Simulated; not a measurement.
# O4TiHf, r2SCAN: a self-consistent calculation at fixed positions

Program: an electronic-structure code (development build), plane waves with its own PAW datasets. The cell is a known structure type with other elements put in, then strained and with its atoms displaced. It was generated, and needn't be a real material.

## Input

Lengths are in Å, energies in eV and positions fractional. Keys for the starting density, mixing and convergence are left out.

```yaml
crystal:
  lattice:
    - [4.854046, -0.047248, -0.084573]
    - [-0.028418, 2.968796, -0.014281]
    - [-0.085959, -0.024132, 4.972671]
  atoms:
    - { symbol: O, position: [0.245869, 0.966718, 0.303627] }
    - { symbol: O, position: [0.722676, 0.065843, 0.688667] }
    - { symbol: Ti, position: [0.972021, 0.975249, 0.988823] }
    - { symbol: O, position: [0.228458, 0.457489, 0.840101] }
    - { symbol: O, position: [0.734873, 0.502075, 0.151038] }
    - { symbol: Hf, position: [0.028937, 0.504628, 0.501048] }
kpoints:
  mp_grid: { grid: [4, 6, 4], shift: [0.5, 0.5, 0.5] }
magnetization:
  spin_polarized: false
scf:
  occupations: { method: fermi_dirac }
  lower_state_search: "off"
hamiltonian:
  pseudopotentials: { kind: paw }
  xc: r2scan
basis:
  ecutwfc: 500
```

## Result

- Free energy: -20517.9964 eV per cell, -3419.6661 eV per atom (its zero depends on the PAW datasets)
- Energy extrapolated to zero smearing: -20517.9964 eV per cell
- Valence electrons: 62
- k-points at the start of the run: 48
- Spin: not polarised

Electrons near each atom are the smooth valence density's integral over a sphere (radii in Å: O 0.95, Ti 1.40, Hf 1.40). The spheres may overlap, only waves up to 11 Å⁻¹ are summed, and the values aren't ionic charges.

| Atom | Electrons |
|---|---|
| O 1 | 5.75 |
| O 2 | 5.64 |
| Ti 3 | 11.70 |
| O 4 | 5.77 |
| O 5 | 5.65 |
| Hf 6 | 24.57 |

Long-wave Fourier components of the smooth valence density, as its integral over the cell times exp(-iG·r), in electrons:

| h k l | d, Å | Re | Im |
|---|---|---|---|
| 0 0 1 | 4.970 | -10.0 | 0.88 |
| 1 0 0 | 4.851 | 29.9 | -2.27 |
| 1 0 -1 | 3.534 | -9.40 | 4.15 |
| 1 0 1 | 3.413 | -11.5 | 5.50 |
| 0 1 0 | 2.968 | -10.6 | -0.39 |
| 0 1 -1 | 2.560 | 11.4 | 0.33 |
| 1 -1 0 | 2.554 | -11.1 | 1.90 |
| 0 1 1 | 2.537 | 17.6 | 0.30 |
| 1 1 0 | 2.510 | -8.51 | 4.86 |
| 0 0 2 | 2.485 | 12.3 | 0.27 |
| 2 0 0 | 2.426 | 4.92 | -6.45 |
| 1 -1 -1 | 2.281 | 33.0 | -1.30 |
| 1 1 -1 | 2.265 | 29.7 | -0.43 |
| 1 -1 1 | 2.263 | 8.72 | -2.91 |

This state isn't known to be the ground state.
